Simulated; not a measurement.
# Tl4O6C2, r2SCAN with spin-orbit coupling: a self-consistent calculation at fixed positions

Program: an electronic-structure code (development build), plane waves with its own PAW datasets. The cell matches entry 2017545 of the Crystallography Open Database, at 1.035 times its volume per atom.

## Input

Lengths are in Å, energies in eV and positions fractional. Keys for the starting density, mixing and convergence are left out.

```yaml
crystal:
  lattice:
    - [0.0, 5.210091, 0.0]
    - [6.080125, -2.605045, 0.0]
    - [-2.21264, 2.605045, -6.170083]
  atoms:
    - { symbol: Tl, position: [0.065, 0.824, 0.694] }
    - { symbol: Tl, position: [0.935, 0.176, 0.306] }
    - { symbol: Tl, position: [0.365, 0.4708, 0.7408] }
    - { symbol: Tl, position: [0.635, 0.5292, 0.2592] }
    - { symbol: O, position: [0.38, 0.198, 0.998] }
    - { symbol: O, position: [0.18, 0.802, 0.002] }
    - { symbol: O, position: [0.62, 0.802, 0.002] }
    - { symbol: O, position: [0.82, 0.198, 0.998] }
    - { symbol: O, position: [0.66, 0.0, 0.68] }
    - { symbol: O, position: [0.34, 0.0, 0.32] }
    - { symbol: C, position: [0.62, 0.135, 0.895] }
    - { symbol: C, position: [0.38, 0.865, 0.105] }
kpoints:
  mp_grid: { grid: [4, 3, 3], shift: [0.0, 0.5, 0.0] }
magnetization:
  noncollinear: true
  spin_orbit: true
scf:
  occupations: { method: fermi_dirac, width: 0.0187 }
hamiltonian:
  pseudopotentials: { kind: paw_fr }
  xc: r2scan
basis:
  ecutwfc: 500
```

## Result

- Free energy: -49613.2684 eV per cell, -4134.4390 eV per atom (its zero depends on the PAW datasets)
- Energy extrapolated to zero smearing: -49613.2684 eV per cell
- Valence electrons: 96
- k-points at the start of the run: 19
- Spin: spinor wavefunctions, with every site's spin moment under 0.01 μB

Electrons near each atom are the smooth valence density's integral over a sphere (radii in Å: Tl 1.40, O 0.95, C 1.06). The spheres may overlap, only waves up to 11 Å⁻¹ are summed, and the values aren't ionic charges.

| Atom | Electrons |
|---|---|
| Tl 1 | 11.16 |
| Tl 2 | 11.16 |
| Tl 3 | 11.20 |
| Tl 4 | 11.20 |
| O 5 | 5.92 |
| O 6 | 5.92 |
| O 7 | 5.92 |
| O 8 | 5.92 |
| O 9 | 5.80 |
| O 10 | 5.80 |
| C 11 | 5.44 |
| C 12 | 5.44 |

Long-wave Fourier components of the smooth valence density, as its integral over the cell times exp(-iG·r), in electrons:

| h k l | d, Å | Re | Im |
|---|---|---|---|
| 0 0 1 | 6.170 | 14.0 | 0.00 |
| 0 1 0 | 5.723 | 11.4 | 0.00 |
| 0 1 -1 | 5.152 | 13.8 | 0.00 |
| 1 0 0 | 4.649 | -8.28 | 0.00 |
| 1 -1 1 | 4.649 | -8.28 | 0.00 |
| 1 0 1 | 4.233 | 1.24 | 0.00 |
| 1 -1 0 | 4.233 | 1.24 | 0.00 |
| 0 1 1 | 3.629 | -5.33 | 0.00 |
| 1 -1 2 | 3.348 | -15.6 | 0.00 |
| 1 0 -1 | 3.348 | -15.6 | 0.00 |
| 0 1 -2 | 3.205 | -1.77 | 0.00 |
| 1 1 0 | 3.198 | 15.0 | 0.00 |
| 1 -2 1 | 3.198 | 15.0 | 0.00 |
| 0 0 2 | 3.085 | -11.4 | 0.00 |

This state isn't known to be the ground state.
